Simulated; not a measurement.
# BaB2O5Cu, r2SCAN: a self-consistent calculation at fixed positions

Program: an electronic-structure code (development build), plane waves with its own PAW datasets. The cell is strained, with displaced atoms. It was generated, and needn't be a real material.

## Input

Lengths are in Å, energies in eV and positions fractional. Keys for the starting density, mixing and convergence are left out.

```yaml
crystal:
  lattice:
    - [3.232959, 4.583202, 0.044597]
    - [3.113771, -4.498867, 0.093584]
    - [0.331546, 0.026627, -3.902261]
  atoms:
    - { symbol: Ba, position: [0.989807, 0.003505, 0.98934] }
    - { symbol: B, position: [0.495186, 0.867426, 0.587042] }
    - { symbol: B, position: [0.133073, 0.521823, 0.405093] }
    - { symbol: O, position: [0.257998, 0.766519, 0.507505] }
    - { symbol: O, position: [0.567927, 0.073026, 0.701117] }
    - { symbol: O, position: [0.919459, 0.477031, 0.23913] }
    - { symbol: O, position: [0.644291, 0.748388, 0.546351] }
    - { symbol: O, position: [0.228044, 0.334162, 0.473644] }
    - { symbol: Cu, position: [0.547534, 0.397397, 0.523711] }
kpoints:
  mp_grid: { grid: [4, 4, 5], shift: [0.5, 0.5, 0.5] }
magnetization:
  spin_polarized: false
scf:
  occupations: { method: fermi_dirac }
  lower_state_search: "off"
hamiltonian:
  pseudopotentials: { kind: paw }
  xc: r2scan
basis:
  ecutwfc: 500
```

## Result

- Free energy: -15757.3644 eV per cell, -1750.8183 eV per atom (its zero depends on the PAW datasets)
- Energy extrapolated to zero smearing: -15757.3186 eV per cell
- Valence electrons: 65
- k-points at the start of the run: 40
- Spin: not polarised

Electrons near each atom are the smooth valence density's integral over a sphere (radii in Å: Ba 1.40, B 1.15, O 0.95, Cu 1.40). The spheres may overlap, only waves up to 11 Å⁻¹ are summed, and the values aren't ionic charges.

| Atom | Electrons |
|---|---|
| Ba 1 | 7.35 |
| B 2 | 7.55 |
| B 3 | 5.76 |
| O 4 | 6.19 |
| O 5 | 6.13 |
| O 6 | 5.88 |
| O 7 | 6.10 |
| O 8 | 6.03 |
| Cu 9 | 19.55 |

Long-wave Fourier components of the smooth valence density, as the integral over the cell of the density times exp(-iG·r), in electrons:

| h k l | d, Å | Re | Im |
|---|---|---|---|
| 1 0 0 | 5.258 | -13.5 | 2.27 |
| 0 1 0 | 5.134 | -10.5 | -5.59 |
| 1 -1 0 | 4.540 | 5.50 | -6.13 |
| 0 0 1 | 3.908 | -29.9 | 3.29 |
| 1 0 1 | 3.229 | 20.0 | -10.2 |
| 0 1 1 | 3.178 | 16.0 | 11.9 |
| 1 1 0 | 3.167 | 5.99 | 4.17 |
| 1 0 -1 | 3.052 | 23.9 | 14.0 |
| 0 1 -1 | 3.046 | 15.5 | -5.45 |
| 1 -1 1 | 2.979 | -5.12 | 6.87 |
| 1 -1 -1 | 2.945 | -4.89 | 3.51 |
| 2 -1 0 | 2.758 | -0.87 | 11.3 |
| 1 -2 0 | 2.704 | 2.11 | 15.8 |
| 2 0 0 | 2.629 | 10.5 | -12.6 |

This state isn't known to be the ground state.
